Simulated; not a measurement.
# N6CdSn, PBEsol: a self-consistent calculation at fixed positions

Program: an electronic-structure code (development build), plane waves with its own PAW datasets. The cell is a known structure type with other elements put in, then strained and with its atoms displaced. It was generated, and needn't be a real material.

## Input

Lengths are in Å, energies in eV and positions fractional. Keys for the starting density, mixing and convergence are left out.

```yaml
crystal:
  lattice:
    - [5.178995, -0.056854, -0.001435]
    - [-2.638734, 4.525456, -0.013212]
    - [0.031535, -3.012463, 4.706132]
  atoms:
    - { symbol: "N", position: [0.409865, 0.216248, 0.241429] }
    - { symbol: "N", position: [0.037402, 0.464631, 0.221631] }
    - { symbol: "N", position: [0.78615, 0.841252, 0.274863] }
    - { symbol: "N", position: [0.599784, 0.761021, 0.708793] }
    - { symbol: "N", position: [0.941334, 0.502293, 0.740225] }
    - { symbol: "N", position: [0.178108, 0.10948, 0.732217] }
    - { symbol: Cd, position: [0.501968, 0.991106, 0.523691] }
    - { symbol: Sn, position: [0.985834, 0.021418, 0.010125] }
kpoints:
  mp_grid: { grid: [4, 5, 4], shift: [0.5, 0.5, 0.5] }
magnetization:
  spin_polarized: false
scf:
  occupations: { method: fermi_dirac }
  lower_state_search: "off"
hamiltonian:
  pseudopotentials: { kind: paw }
  xc: pbesol
basis:
  ecutwfc: 420
```

## Result

- Free energy: -16380.8360 eV per cell, -2047.6045 eV per atom (its zero depends on the PAW datasets)
- Energy extrapolated to zero smearing: -16380.6929 eV per cell
- Valence electrons: 64
- k-points at the start of the run: 40
- Spin: not polarised

Electrons near each atom are the smooth valence density's integral over a sphere (radii in Å: N 1.02, Cd 1.40, Sn 1.40). The spheres may overlap, only waves up to 11 Å⁻¹ are summed, and the values aren't ionic charges.

| Atom | Electrons |
|---|---|
| N 1 | 4.33 |
| N 2 | 4.48 |
| N 3 | 4.35 |
| N 4 | 4.48 |
| N 5 | 4.29 |
| N 6 | 4.45 |
| Cd 7 | 18.97 |
| Sn 8 | 13.36 |

Long-wave Fourier components of the smooth valence density, as its integral over the cell times exp(-iG·r), in electrons:

| h k l | d, Å | Re | Im |
|---|---|---|---|
| 0 0 1 | 4.697 | -7.22 | 1.72 |
| 1 -1 0 | 4.310 | -2.39 | 2.98 |
| 0 1 -1 | 4.291 | -3.79 | -5.90 |
| 1 0 0 | 4.235 | -2.14 | 2.08 |
| 1 -1 1 | 3.815 | 21.7 | -1.98 |
| 0 1 0 | 3.780 | 23.1 | -0.35 |
| 1 0 -1 | 3.766 | 24.5 | 1.52 |
| 0 1 -2 | 2.781 | 20.9 | 3.44 |
| 1 -1 -1 | 2.777 | 19.1 | 2.26 |
| 1 0 1 | 2.756 | 21.1 | -2.07 |
| 1 -2 1 | 2.619 | 14.1 | -0.47 |
| 2 -1 0 | 2.589 | 9.48 | 1.69 |
| 1 1 -1 | 2.570 | 9.53 | 1.48 |
| 1 -1 2 | 2.396 | -5.47 | 5.78 |

This state isn't known to be the ground state.
